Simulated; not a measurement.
# Cu2Cr2S4, r2SCAN +U: a self-consistent calculation at fixed positions

Program: an electronic-structure code (development build), plane waves with its own PAW datasets. The cell is a known structure type with other elements put in, at an estimated volume. It was generated, and needn't be a real material.

## Input

Lengths are in Å, energies in eV and positions fractional. Keys for the starting density, mixing and convergence are left out.

```yaml
crystal:
  lattice:
    - [0.0, 5.24355922, 0.0]
    - [5.24355922, 0.0, 0.0]
    - [2.62177911, 2.62177911, -5.28503]
  atoms:
    - { symbol: Cu, position: [0.0, 0.0, 0.0] }
    - { symbol: Cu, position: [0.75, 0.25, 0.5] }
    - { symbol: Cr, position: [0.5, 0.5, 0.0] }
    - { symbol: Cr, position: [0.25, 0.75, 0.5] }
    - { symbol: S, position: [0.375, 0.35446, 0.75] }
    - { symbol: S, position: [0.64554, 0.125, 0.25] }
    - { symbol: S, position: [0.875, 0.89554, 0.75] }
    - { symbol: S, position: [0.10446, 0.625, 0.25] }
kpoints:
  mp_grid: { grid: [4, 4, 4], shift: [0.0, 0.0, 0.5] }
magnetization:
  spin_polarized: true
scf:
  occupations: { method: methfessel_paxton, width: 0.0224 }
hamiltonian:
  pseudopotentials: { kind: paw }
  xc: r2scan
  hubbard:
    projectors: all-electron-ortho-atomic
    sites:
      - { species: Cr, l: d, u_eff: 5.56 }
      - { species: Cu, l: d, u_eff: 3.87 }
basis:
  ecutwfc: 500
```

## Result

- Free energy: -23649.2066 eV per cell, -2956.1508 eV per atom (its zero depends on the PAW datasets)
- Energy extrapolated to zero smearing: -23649.2067 eV per cell
- Valence electrons: 90
- k-points at the start of the run: 32 (the crystal's symmetry wasn't imposed)
- Spin: collinear
- Total spin moment of the cell: about 6.0 μB

Electrons near each atom are the smooth valence density's integral over a sphere (radii in Å: Cu 1.40, Cr 1.40, S 1.32). The spheres may overlap, only waves up to 11 Å⁻¹ are summed, and the values aren't ionic charges. The spin moments are the program's own, from other spheres that don't overlap.

| Atom | Electrons | Spin moment, μB |
|---|---|---|
| Cu 1 | 19.10 | -0.23 |
| Cu 2 | 19.10 | -0.23 |
| Cr 3 | 13.40 | 3.48 |
| Cr 4 | 13.40 | 3.48 |
| S 5 | 5.54 | -0.33 |
| S 6 | 5.54 | -0.33 |
| S 7 | 5.54 | -0.33 |
| S 8 | 5.54 | -0.33 |

Long-wave Fourier components of the smooth valence density, as the integral over the cell of the density times exp(-iG·r), in electrons:

| h k l | d, Å | Re | Im |
|---|---|---|---|
| 0 1 0 | 4.697 | 6.06 | -6.06 |
| 1 0 0 | 4.697 | 6.06 | 6.06 |
| 0 1 1 | 4.697 | 6.06 | 6.06 |
| 1 0 1 | 4.697 | 6.06 | -6.06 |
| 1 1 0 | 3.035 | 48.2 | 10.7 |
| 1 -1 1 | 3.035 | 48.2 | 10.7 |
| 1 -1 -1 | 3.035 | 48.2 | -10.7 |
| 1 1 2 | 3.035 | 48.2 | -10.7 |
| 0 1 -1 | 2.925 | 4.74 | 4.74 |
| 1 0 -1 | 2.925 | 4.74 | -4.74 |
| 0 1 2 | 2.925 | 4.74 | -4.74 |
| 1 0 2 | 2.925 | 4.74 | 4.74 |
| 0 0 2 | 2.643 | 36.5 | 0.00 |
| 0 2 1 | 2.622 | 36.6 | 0.00 |

This state isn't known to be the ground state.
